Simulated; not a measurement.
# Os2As4, a composed functional: a self-consistent calculation at fixed positions

Program: an electronic-structure code (development build), plane waves with its own PAW datasets. The cell is a known structure type with other elements put in, at an estimated volume. It was generated, and needn't be a real material.

## Input

Lengths are in Å, energies in eV and positions fractional. Keys for the starting density, mixing and convergence are left out.

```yaml
crystal:
  lattice:
    - [5.418277, 0.0, 0.0]
    - [0.0, 6.172437, 0.0]
    - [0.0, 0.0, 2.963237]
  atoms:
    - { symbol: Os, position: [0.0, 0.0, 0.0] }
    - { symbol: Os, position: [0.5, 0.5, 0.5] }
    - { symbol: As, position: [0.17, 0.3666, 0.0] }
    - { symbol: As, position: [0.83, 0.6334, 0.0] }
    - { symbol: As, position: [0.67, 0.1334, 0.5] }
    - { symbol: As, position: [0.33, 0.8666, 0.5] }
kpoints:
  mp_grid: { grid: [4, 3, 6], shift: [0.5, 0.5, 0.5] }
magnetization:
  spin_polarized: false
scf:
  occupations: { method: fermi_dirac }
  lower_state_search: "off"
hamiltonian:
  pseudopotentials: { kind: paw }
  xc: { exchange: r2scan, correlation: pbesol }
basis:
  ecutwfc: 500
```

## Result

- Free energy: -42303.5998 eV per cell, -7050.6000 eV per atom (its zero depends on the PAW datasets)
- Energy extrapolated to zero smearing: -42303.5993 eV per cell
- Valence electrons: 92
- k-points at the start of the run: 12
- Spin: not polarised

Electrons near each atom are the smooth valence density's integral over a sphere (radii in Å: Os 1.40, As 1.40). The spheres may overlap, only waves up to 11 Å⁻¹ are summed, and the values aren't ionic charges.

| Atom | Electrons |
|---|---|
| Os 1 | 15.23 |
| Os 2 | 15.23 |
| As 3 | 14.46 |
| As 4 | 14.46 |
| As 5 | 14.46 |
| As 6 | 14.46 |

Long-wave Fourier components of the smooth valence density, as its integral over the cell times exp(-iG·r), in electrons:

| h k l | d, Å | Re | Im |
|---|---|---|---|
| 1 1 0 | 4.072 | 8.09 | 0.00 |
| 1 -1 0 | 4.072 | 8.09 | 0.00 |
| 0 2 0 | 3.086 | 14.4 | 0.00 |
| 2 0 0 | 2.709 | -3.86 | 0.00 |
| 1 2 0 | 2.682 | 32.2 | 0.00 |
| 1 -2 0 | 2.682 | -32.2 | 0.00 |
| 0 1 1 | 2.671 | -8.70 | 0.00 |
| 0 1 -1 | 2.671 | -8.70 | 0.00 |
| 1 0 1 | 2.600 | 33.2 | 0.00 |
| 1 0 -1 | 2.600 | 33.2 | 0.00 |
| 2 1 0 | 2.481 | -22.0 | 0.00 |
| 2 -1 0 | 2.481 | 22.0 | 0.00 |
| 1 1 1 | 2.396 | -22.1 | 0.00 |
| 1 1 -1 | 2.396 | -22.1 | 0.00 |

This state isn't known to be the ground state.
